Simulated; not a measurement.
# Ag3Zn, HSE06: a self-consistent calculation at fixed positions

Program: an electronic-structure code (development build), plane waves with its own PAW datasets. The cell is a known structure type with other elements put in, then strained and with its atoms displaced. It was generated, and needn't be a real material.

## Input

Lengths are in Å, energies in eV and positions fractional. Keys for the starting density, mixing and convergence are left out.

```yaml
crystal:
  lattice:
    - [4.000833, -0.010776, -0.088276]
    - [-0.010776, 4.091363, 0.028739]
    - [-0.088276, 0.028739, 4.192513]
  atoms:
    - { symbol: Ag, position: [0.0033, 0.478995, 0.426496] }
    - { symbol: Ag, position: [0.514646, 0.012777, 0.575251] }
    - { symbol: Ag, position: [0.50725, 0.489085, 0.982385] }
    - { symbol: Zn, position: [0.066256, 0.964656, 0.040903] }
kpoints:
  mp_grid: { grid: [3, 3, 3], shift: [0, 0, 0] }
magnetization:
  spin_polarized: false
scf:
  occupations: { method: fermi_dirac, width: 0.0927 }
hamiltonian:
  pseudopotentials: { kind: paw }
  xc: hse06
basis:
  ecutwfc: 420
```

## Result

The hybrid ran on the mesh above. Its free energy and density were then corrected to a 5×5×4 mesh, by adding the change that a PBE run showed between the two meshes.

- Free energy: -26100.0402 eV per cell, -6525.0100 eV per atom (its zero depends on the PAW datasets)
- Valence electrons: 69
- k-points at the start of the run: 14
- Spin: not polarised

Electrons near each atom are the smooth valence density's integral over a sphere (radii in Å: Ag 1.40, Zn 1.40). The spheres may overlap, only waves up to 11 Å⁻¹ are summed, and the values aren't ionic charges.

| Atom | Electrons |
|---|---|
| Ag 1 | 18.18 |
| Ag 2 | 18.16 |
| Ag 3 | 18.20 |
| Zn 4 | 11.19 |

Long-wave Fourier components of the smooth valence density, as its integral over the cell times exp(-iG·r), in electrons:

| h k l | d, Å | Re | Im |
|---|---|---|---|
| 0 0 1 | 4.189 | -2.59 | -0.66 |
| 0 1 0 | 4.091 | -5.52 | -2.09 |
| 1 0 0 | 3.998 | -6.08 | -2.16 |
| 1 0 -1 | 2.957 | -3.57 | 11.1 |
| 0 1 1 | 2.947 | -4.21 | 11.1 |
| 0 1 -1 | 2.907 | -4.72 | -4.41 |
| 1 -1 0 | 2.866 | -5.57 | -4.30 |
| 1 1 0 | 2.852 | -3.88 | -0.57 |
| 1 0 1 | 2.832 | -6.41 | -17.6 |
| 1 -1 -1 | 2.412 | 34.9 | -6.44 |
| 1 1 -1 | 2.381 | 37.1 | -0.93 |
| 1 1 1 | 2.335 | 33.0 | -2.39 |
| 1 -1 1 | 2.322 | 33.0 | -7.26 |
| 0 0 2 | 2.095 | 25.0 | -1.44 |

This state isn't known to be the ground state.
